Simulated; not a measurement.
# CuO2Ca2Br2, a composed functional: a self-consistent calculation at fixed positions

Program: an electronic-structure code (development build), plane waves with its own PAW datasets. The cell is strained, with displaced atoms. It was generated, and needn't be a real material.

## Input

Lengths are in Å, energies in eV and positions fractional. Keys for the starting density, mixing and convergence are left out.

```yaml
crystal:
  lattice:
    - [-0.005789, 3.872366, 0.018659]
    - [3.892389, -0.005789, -0.001637]
    - [1.946947, 1.891725, -8.617793]
  atoms:
    - { symbol: Cu, position: [0.95359, 0.99112, 0.026892] }
    - { symbol: O, position: [0.482505, 0.978516, 0.019802] }
    - { symbol: O, position: [0.003748, 0.54803, 0.984642] }
    - { symbol: Ca, position: [0.442854, 0.401182, 0.166343] }
    - { symbol: Ca, position: [0.543226, 0.548257, 0.818567] }
    - { symbol: Br, position: [0.194261, 0.205101, 0.668751] }
    - { symbol: Br, position: [0.782043, 0.821318, 0.344478] }
kpoints:
  mp_grid: { grid: [5, 5, 2], shift: [0.0, 0.5, 0.5] }
magnetization:
  spin_polarized: false
scf:
  occupations: { method: fermi_dirac, width: 0.0248 }
  lower_state_search: "off"
hamiltonian:
  pseudopotentials: { kind: paw }
  xc: { exchange: r2scan, correlation: pbe }
basis:
  ecutwfc: 500
```

## Result

- Free energy: -17005.4135 eV per cell, -2429.3448 eV per atom (its zero depends on the PAW datasets)
- Energy extrapolated to zero smearing: -17005.4116 eV per cell
- Valence electrons: 65
- k-points at the start of the run: 25
- Spin: not polarised

Electrons near each atom are the smooth valence density's integral over a sphere (radii in Å: Cu 1.40, O 0.95, Ca 1.40, Br 1.40). The spheres may overlap, only waves up to 11 Å⁻¹ are summed, and the values aren't ionic charges.

| Atom | Electrons |
|---|---|
| Cu 1 | 19.29 |
| O 2 | 5.77 |
| O 3 | 5.74 |
| Ca 4 | 8.54 |
| Ca 5 | 8.49 |
| Br 6 | 6.22 |
| Br 7 | 6.17 |

Long-wave Fourier components of the smooth valence density, as its integral over the cell times exp(-iG·r), in electrons:

| h k l | d, Å | Re | Im |
|---|---|---|---|
| 0 0 1 | 8.626 | 31.3 | -2.57 |
| 0 0 2 | 4.313 | 13.6 | -6.15 |
| 0 1 1 | 3.798 | 10.3 | -3.55 |
| 0 1 0 | 3.796 | 7.17 | 0.94 |
| 1 0 0 | 3.786 | 4.78 | 3.44 |
| 1 0 1 | 3.771 | 11.8 | 1.75 |
| 1 0 -1 | 3.226 | 5.06 | 4.21 |
| 0 1 2 | 3.225 | 9.51 | -2.66 |
| 0 1 -1 | 3.222 | 7.95 | 6.68 |
| 1 0 2 | 3.198 | 11.8 | 1.34 |
| 0 0 3 | 2.875 | 15.3 | -9.45 |
| 1 -1 0 | 2.749 | 20.0 | 1.76 |
| 1 1 1 | 2.741 | 19.2 | 5.12 |
| 1 -1 -1 | 2.625 | 7.61 | 2.75 |

This state isn't known to be the ground state.
